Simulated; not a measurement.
# Cd2O8C4, r2SCAN: a self-consistent calculation at fixed positions

Program: an electronic-structure code (development build), plane waves with its own PAW datasets. The cell is a slab in vacuum. It was generated, and needn't be a real material.

## Input

Lengths are in Å, energies in eV and positions fractional. Keys for the starting density, mixing and convergence are left out.

```yaml
crystal:
  lattice:
    - [7.87802, 0.0, 0.0]
    - [1.802327, -7.634355, 0.0]
    - [0.0, 0.0, 13.594919]
  atoms:
    - { symbol: Cd, position: [0.036947, 0.037523, 0.028771] }
    - { symbol: Cd, position: [0.718627, 0.73598, 0.129877] }
    - { symbol: O, position: [0.289602, 0.912222, 0.10479] }
    - { symbol: O, position: [0.651334, 0.037802, 0.138501] }
    - { symbol: O, position: [0.157066, 0.531926, 0.155853] }
    - { symbol: O, position: [0.803238, 0.446723, 0.110872] }
    - { symbol: O, position: [0.455273, 0.665607, 0.151224] }
    - { symbol: O, position: [0.466333, 0.240824, 0.070642] }
    - { symbol: O, position: [0.996849, 0.800517, 0.101361] }
    - { symbol: O, position: [0.991835, 0.183815, 0.166644] }
    - { symbol: C, position: [0.301086, 0.773123, 0.130593] }
    - { symbol: C, position: [0.559986, 0.091005, 0.069368] }
    - { symbol: C, position: [0.137828, 0.682714, 0.124616] }
    - { symbol: C, position: [0.89822, 0.349739, 0.180536] }
kpoints:
  mp_grid: { grid: [3, 3, 1], shift: [0.0, 0.5, 0.0] }
magnetization:
  spin_polarized: false
scf:
  occupations: { method: fermi_dirac }
  lower_state_search: "off"
hamiltonian:
  pseudopotentials: { kind: paw }
  xc: r2scan
basis:
  ecutwfc: 500
```

## Result

- Free energy: -22078.6620 eV per cell, -1577.0473 eV per atom (its zero depends on the PAW datasets)
- Energy extrapolated to zero smearing: -22078.5937 eV per cell
- Valence electrons: 104
- k-points at the start of the run: 5
- Spin: not polarised

Electrons near each atom are the smooth valence density's integral over a sphere (radii in Å: Cd 1.40, O 0.95, C 1.06). The spheres may overlap, only waves up to 11 Å⁻¹ are summed, and the values aren't ionic charges.

| Atom | Electrons |
|---|---|
| Cd 1 | 18.62 |
| Cd 2 | 18.49 |
| O 3 | 6.20 |
| O 4 | 6.00 |
| O 5 | 5.92 |
| O 6 | 5.79 |
| O 7 | 5.83 |
| O 8 | 5.85 |
| O 9 | 5.93 |
| O 10 | 5.75 |
| C 11 | 5.86 |
| C 12 | 5.54 |
| C 13 | 5.43 |
| C 14 | 4.51 |

Long-wave Fourier components of the smooth valence density, as its integral over the cell times exp(-iG·r), in electrons:

| h k l | d, Å | Re | Im |
|---|---|---|---|
| 0 0 1 | 13.595 | 75.8 | -61.5 |
| 1 0 0 | 7.667 | 15.6 | 8.32 |
| 0 1 0 | 7.634 | 16.9 | 16.0 |
| 0 0 2 | 6.798 | 15.4 | -79.1 |
| 1 0 1 | 6.678 | 21.4 | -0.16 |
| 1 0 -1 | 6.678 | 4.76 | 8.65 |
| 0 1 1 | 6.657 | 32.8 | 9.25 |
| 0 1 -1 | 6.657 | 4.07 | 10.5 |
| 1 1 0 | 6.164 | 5.75 | -10.7 |
| 1 1 1 | 5.614 | 1.19 | -3.40 |
| 1 1 -1 | 5.614 | 13.9 | -10.2 |
| 1 0 2 | 5.086 | 19.1 | -8.86 |
| 1 0 -2 | 5.086 | -1.32 | -0.40 |
| 0 1 2 | 5.077 | 40.0 | -10.1 |

This state isn't known to be the ground state.
